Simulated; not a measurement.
# Al2Ca2Sb2, PBE: a self-consistent calculation at fixed positions

Program: an electronic-structure code (development build), plane waves with its own PAW datasets. The cell is a known structure type with other elements put in, then strained and with its atoms displaced. It was generated, and needn't be a real material.

## Input

Lengths are in Å, energies in eV and positions fractional. Keys for the starting density, mixing and convergence are left out.

```yaml
crystal:
  lattice:
    - [2.332101, 4.024123, 0.012198]
    - [-2.342883, 4.030348, 0.019619]
    - [-0.012551, 0.031064, 7.884203]
  atoms:
    - { symbol: Al, position: [0.354047, 0.327515, 0.249802] }
    - { symbol: Al, position: [0.631772, 0.675813, 0.752277] }
    - { symbol: Ca, position: [0.007641, 0.998253, 0.014672] }
    - { symbol: Ca, position: [0.026699, 0.999767, 0.50364] }
    - { symbol: Sb, position: [0.331475, 0.308378, 0.690108] }
    - { symbol: Sb, position: [0.676909, 0.67154, 0.244866] }
kpoints:
  mp_grid: { grid: [5, 5, 3], shift: [0.5, 0.5, 0.5] }
magnetization:
  spin_polarized: false
scf:
  occupations: { method: fermi_dirac }
  lower_state_search: "off"
hamiltonian:
  pseudopotentials: { kind: paw }
  xc: pbe
basis:
  ecutwfc: 420
```

## Result

- Free energy: -17679.0023 eV per cell, -2946.5004 eV per atom (its zero depends on the PAW datasets)
- Energy extrapolated to zero smearing: -17678.9325 eV per cell
- Valence electrons: 56
- k-points at the start of the run: 38
- Spin: not polarised

Electrons near each atom are the smooth valence density's integral over a sphere (radii in Å: Al 1.40, Ca 1.40, Sb 1.40). The spheres may overlap, only waves up to 11 Å⁻¹ are summed, and the values aren't ionic charges.

| Atom | Electrons |
|---|---|
| Al 1 | 2.10 |
| Al 2 | 2.04 |
| Ca 3 | 8.45 |
| Ca 4 | 8.55 |
| Sb 5 | 13.26 |
| Sb 6 | 13.26 |

Long-wave Fourier components of the smooth valence density, as its integral over the cell times exp(-iG·r), in electrons:

| h k l | d, Å | Re | Im |
|---|---|---|---|
| 0 0 1 | 7.884 | -4.59 | -1.58 |
| 0 1 0 | 4.048 | 3.61 | -0.47 |
| 1 0 0 | 4.039 | 1.88 | -1.31 |
| 1 1 0 | 4.027 | -0.57 | -1.95 |
| 0 0 2 | 3.942 | -7.29 | -9.61 |
| 0 1 1 | 3.611 | 17.3 | 4.86 |
| 1 1 1 | 3.598 | -11.6 | -2.86 |
| 1 0 1 | 3.596 | 17.7 | 3.68 |
| 1 0 -1 | 3.593 | -14.3 | 5.00 |
| 0 1 -1 | 3.591 | -15.1 | 2.84 |
| 1 1 -1 | 3.575 | 16.0 | -1.75 |
| 0 1 2 | 2.834 | 12.1 | -0.53 |
| 1 1 2 | 2.828 | 23.4 | 3.80 |
| 1 0 2 | 2.823 | 12.9 | -1.45 |

This state isn't known to be the ground state.
